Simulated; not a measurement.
# Sn4Sr2RhCu, a composed functional: a self-consistent calculation at fixed positions

Program: an electronic-structure code (development build), plane waves with its own PAW datasets. The cell is a crystal's, with a point defect. It was generated, and needn't be a real material.

## Input

Lengths are in Å, energies in eV and positions fractional. Keys for the starting density, mixing and convergence are left out.

```yaml
crystal:
  lattice:
    - [4.518284, 0.068077, -0.231441]
    - [2.113529, -10.178378, -0.039203]
    - [0.228909, 0.035382, -4.481073]
  atoms:
    - { symbol: Sn, position: [0.034099, 0.915663, 0.741206] }
    - { symbol: Sn, position: [0.951041, 0.084917, 0.252114] }
    - { symbol: Sr, position: [0.373478, 0.211424, 0.748869] }
    - { symbol: Sr, position: [0.616908, 0.773262, 0.244362] }
    - { symbol: Sn, position: [0.758718, 0.498351, 0.752011] }
    - { symbol: Sn, position: [0.239727, 0.507194, 0.239658] }
    - { symbol: Rh, position: [0.169748, 0.659018, 0.747563] }
    - { symbol: Cu, position: [0.819855, 0.357441, 0.266003] }
kpoints:
  mp_grid: { grid: [4, 2, 4], shift: [0.5, 0.5, 0.5] }
magnetization:
  spin_polarized: false
scf:
  occupations: { method: fermi_dirac, width: 0.0418 }
  lower_state_search: "off"
hamiltonian:
  pseudopotentials: { kind: paw }
  xc: { exchange: { b88: 0.49, rpw86: 0.51 }, correlation: lda }
basis:
  ecutwfc: 420
```

## Result

- Free energy: -44853.0288 eV per cell, -5606.6286 eV per atom (its zero depends on the PAW datasets)
- Energy extrapolated to zero smearing: -44853.0180 eV per cell
- Valence electrons: 112
- k-points at the start of the run: 16
- Spin: not polarised

Electrons near each atom are the smooth valence density's integral over a sphere (radii in Å: Sn 1.40, Sr 1.40, Rh 1.40, Cu 1.40). The spheres may overlap, only waves up to 11 Å⁻¹ are summed, and the values aren't ionic charges.

| Atom | Electrons |
|---|---|
| Sn 1 | 12.41 |
| Sn 2 | 12.40 |
| Sr 3 | 8.04 |
| Sr 4 | 8.06 |
| Sn 5 | 12.40 |
| Sn 6 | 12.39 |
| Rh 7 | 16.36 |
| Cu 8 | 18.57 |

Long-wave Fourier components of the smooth valence density, as its integral over the cell times exp(-iG·r), in electrons:

| h k l | d, Å | Re | Im |
|---|---|---|---|
| 0 1 0 | 10.208 | -20.5 | -0.12 |
| 0 2 0 | 5.104 | 10.5 | 1.49 |
| 0 0 1 | 4.463 | -1.61 | -2.92 |
| 1 0 0 | 4.420 | 26.0 | 3.80 |
| 1 1 0 | 4.368 | 22.8 | -2.87 |
| 0 1 -1 | 4.109 | 21.3 | -2.35 |
| 0 1 1 | 4.070 | -21.7 | 4.74 |
| 1 -1 0 | 3.803 | -9.99 | -2.36 |
| 1 2 0 | 3.705 | -10.1 | 3.61 |
| 0 3 0 | 3.403 | 1.59 | -5.10 |
| 0 2 -1 | 3.382 | -12.2 | -0.60 |
| 0 2 1 | 3.338 | 13.4 | -2.68 |
| 1 0 1 | 3.316 | 16.5 | -1.96 |
| 1 1 1 | 3.283 | -18.1 | -0.65 |

This state isn't known to be the ground state.
